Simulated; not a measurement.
# Cs4Os8O2Te2, r2SCAN: a self-consistent calculation at fixed positions

Program: an electronic-structure code (development build), plane waves with its own PAW datasets. The cell is a known structure type with other elements put in, at an estimated volume. It was generated, and needn't be a real material.

## Input

Lengths are in Å, energies in eV and positions fractional. Keys for the starting density, mixing and convergence are left out.

```yaml
crystal:
  lattice:
    - [6.925147, 0.0, 0.0]
    - [3.462573, -7.571839, 0.0]
    - [0.0, 0.0, -7.417406]
  atoms:
    - { symbol: Cs, position: [0.56461, 0.87078, 0.75] }
    - { symbol: Cs, position: [0.43539, 0.12922, 0.25] }
    - { symbol: Os, position: [0.114, 0.2166, 0.9481] }
    - { symbol: Os, position: [0.886, 0.7834, 0.4481] }
    - { symbol: Os, position: [0.3306, 0.7834, 0.0519] }
    - { symbol: Os, position: [0.6694, 0.2166, 0.5519] }
    - { symbol: Os, position: [0.886, 0.7834, 0.0519] }
    - { symbol: Os, position: [0.114, 0.2166, 0.5519] }
    - { symbol: Os, position: [0.6694, 0.2166, 0.9481] }
    - { symbol: Os, position: [0.3306, 0.7834, 0.4481] }
    - { symbol: Cs, position: [0.24244, 0.51512, 0.75] }
    - { symbol: Cs, position: [0.75756, 0.48488, 0.25] }
    - { symbol: O, position: [0.7729, 0.4542, 0.75] }
    - { symbol: O, position: [0.2271, 0.5458, 0.25] }
    - { symbol: Te, position: [0.89406, 0.21188, 0.75] }
    - { symbol: Te, position: [0.10594, 0.78812, 0.25] }
kpoints:
  mp_grid: { grid: [3, 3, 3], shift: [0.0, 0.0, 0.0] }
magnetization:
  spin_polarized: false
scf:
  occupations: { method: fermi_dirac }
  lower_state_search: "off"
hamiltonian:
  pseudopotentials: { kind: paw }
  xc: r2scan
basis:
  ecutwfc: 500
```

## Result

- Free energy: -128995.5234 eV per cell, -8062.2202 eV per atom (its zero depends on the PAW datasets)
- Energy extrapolated to zero smearing: -128995.1696 eV per cell
- Valence electrons: 208
- k-points at the start of the run: 8
- Spin: not polarised

Electrons near each atom are the smooth valence density's integral over a sphere (radii in Å: Cs 1.40, Os 1.40, O 0.95, Te 1.40). The spheres may overlap, only waves up to 11 Å⁻¹ are summed, and the values aren't ionic charges.

| Atom | Electrons |
|---|---|
| Cs 1 | 6.77 |
| Cs 2 | 6.77 |
| Os 3 | 15.04 |
| Os 4 | 15.04 |
| Os 5 | 15.04 |
| Os 6 | 15.04 |
| Os 7 | 15.04 |
| Os 8 | 15.04 |
| Os 9 | 15.04 |
| Os 10 | 15.04 |
| Cs 11 | 6.72 |
| Cs 12 | 6.72 |
| O 13 | 5.68 |
| O 14 | 5.68 |
| Te 15 | 16.79 |
| Te 16 | 16.79 |

Long-wave Fourier components of the smooth valence density, as its integral over the cell times exp(-iG·r), in electrons:

| h k l | d, Å | Re | Im |
|---|---|---|---|
| 0 1 0 | 7.572 | 15.7 | 0.00 |
| 1 0 0 | 6.298 | 26.7 | 0.00 |
| 1 1 0 | 6.298 | 26.7 | 0.00 |
| 0 1 1 | 5.299 | 52.1 | 0.00 |
| 0 1 -1 | 5.299 | -52.1 | 0.00 |
| 1 0 1 | 4.801 | -23.1 | 0.00 |
| 1 0 -1 | 4.801 | 23.1 | 0.00 |
| 1 1 1 | 4.801 | 23.1 | 0.00 |
| 1 1 -1 | 4.801 | -23.1 | 0.00 |
| 1 2 0 | 4.079 | -25.9 | 0.00 |
| 1 -1 0 | 4.079 | -25.9 | 0.00 |
| 0 2 0 | 3.786 | -83.8 | 0.00 |
| 0 0 2 | 3.709 | 20.8 | 0.00 |
| 1 2 1 | 3.574 | 30.2 | 0.00 |

This state isn't known to be the ground state.
